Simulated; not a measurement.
# SnHfPd, PBE with spin-orbit coupling: a self-consistent calculation at fixed positions

Program: an electronic-structure code (development build), plane waves with its own PAW datasets. The cell is strained, with displaced atoms. It was generated, and needn't be a real material.

## Input

Lengths are in Å, energies in eV and positions fractional. Keys for the starting density, mixing and convergence are left out.

```yaml
crystal:
  lattice:
    - [0.011672, 3.17226, 3.193115]
    - [3.190087, 0.010176, 3.194612]
    - [3.203486, 3.187155, -0.003223]
  atoms:
    - { symbol: Sn, position: [0.459401, 0.54748, 0.502009] }
    - { symbol: Hf, position: [0.01259, 0.981889, 0.021184] }
    - { symbol: Pd, position: [0.221656, 0.289338, 0.226734], spin: 1, spin_axis: [0.70891, 0.7053, -0.00071] }
kpoints:
  mp_grid: { grid: [5, 5, 5], shift: [0.0, 0.5, 0.0] }
magnetization:
  noncollinear: true
  spin_orbit: true
scf:
  occupations: { method: fermi_dirac }
hamiltonian:
  pseudopotentials: { kind: paw_fr }
  xc: pbe
basis:
  ecutwfc: 420
```

## Result

- Free energy: -28743.0247 eV per cell, -9581.0082 eV per atom (its zero depends on the PAW datasets)
- Energy extrapolated to zero smearing: -28743.0223 eV per cell
- Valence electrons: 58
- k-points at the start of the run: 125
- Spin: spinor wavefunctions, with every site's spin moment under 0.01 μB

Electrons near each atom are the smooth valence density's integral over a sphere (radii in Å: Sn 1.40, Hf 1.40, Pd 1.40). The spheres may overlap, only waves up to 11 Å⁻¹ are summed, and the values aren't ionic charges.

| Atom | Electrons |
|---|---|
| Sn 1 | 12.44 |
| Hf 2 | 23.92 |
| Pd 3 | 17.61 |

Long-wave Fourier components of the smooth valence density, as the integral over the cell of the density times exp(-iG·r), in electrons:

| h k l | d, Å | Re | Im |
|---|---|---|---|
| 0 0 1 | 3.692 | 11.7 | -15.7 |
| 1 1 1 | 3.687 | 8.79 | 12.0 |
| 0 1 0 | 3.671 | 6.89 | -7.91 |
| 1 0 0 | 3.669 | 12.5 | -17.1 |
| 1 1 0 | 3.196 | 14.4 | 1.10 |
| 0 1 1 | 3.191 | 14.1 | -1.74 |
| 1 0 1 | 3.175 | 14.3 | -5.63 |
| 1 1 2 | 2.259 | 27.9 | -1.66 |
| 1 0 -1 | 2.259 | 28.4 | 2.62 |
| 1 2 1 | 2.257 | 28.0 | -3.36 |
| 0 1 -1 | 2.254 | 27.1 | -1.66 |
| 2 1 1 | 2.250 | 27.8 | 0.94 |
| 1 -1 0 | 2.242 | 26.4 | 4.07 |
| 0 1 2 | 1.928 | 6.52 | 6.61 |

This state isn't known to be the ground state.
